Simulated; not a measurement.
# Ni, a composed functional: a self-consistent calculation at fixed positions

Program: an electronic-structure code (development build), plane waves with its own PAW datasets. The cell is a known structure type with other elements put in, at an estimated volume. It was generated, and needn't be a real material.

## Input

Lengths are in Å, energies in eV and positions fractional. Keys for the starting density, mixing and convergence are left out.

```yaml
crystal:
  lattice:
    - [0.0, 1.689142, 1.689142]
    - [1.689142, 0.0, 1.689142]
    - [1.689142, 1.689142, 0.0]
  atoms:
    - { symbol: Ni, position: [0.0, 0.0, 0.0] }
kpoints:
  mp_grid: { grid: [9, 9, 9], shift: [0.0, 0.0, 0.0] }
magnetization:
  spin_polarized: false
scf:
  occupations: { method: fermi_dirac }
  lower_state_search: "off"
hamiltonian:
  pseudopotentials: { kind: paw }
  xc: { exchange: { rpw86: 0.23, b88: 0.77 }, correlation: lyp }
basis:
  ecutwfc: 420
```

## Result

- Free energy: -5852.4595 eV per cell, -5852.4595 eV per atom (its zero depends on the PAW datasets)
- Energy extrapolated to zero smearing: -5852.4216 eV per cell
- Valence electrons: 18
- k-points at the start of the run: 35
- Spin: not polarised

Electrons near each atom are the smooth valence density's integral over a sphere (radii in Å: Ni 1.38). The spheres may overlap, only waves up to 11 Å⁻¹ are summed, and the values aren't ionic charges.

| Atom | Electrons |
|---|---|
| Ni 1 | 18.08 |

Long-wave Fourier components of the smooth valence density, as its integral over the cell times exp(-iG·r), in electrons:

| h k l | d, Å | Re | Im |
|---|---|---|---|
| 0 1 0 | 1.950 | 10.2 | 0.00 |
| 1 0 0 | 1.950 | 10.2 | 0.00 |
| 0 0 1 | 1.950 | 10.2 | 0.00 |
| 1 1 1 | 1.950 | 10.2 | 0.00 |
| 1 1 0 | 1.689 | 8.93 | 0.00 |
| 0 1 1 | 1.689 | 8.93 | 0.00 |
| 1 0 1 | 1.689 | 8.93 | 0.00 |
| 1 2 1 | 1.194 | 5.56 | 0.00 |
| 1 -1 0 | 1.194 | 5.56 | 0.00 |
| 2 1 1 | 1.194 | 5.56 | 0.00 |
| 0 1 -1 | 1.194 | 5.56 | 0.00 |
| 1 0 -1 | 1.194 | 5.56 | 0.00 |
| 1 1 2 | 1.194 | 5.56 | 0.00 |
| 0 2 1 | 1.019 | 4.02 | 0.00 |

This state isn't known to be the ground state.
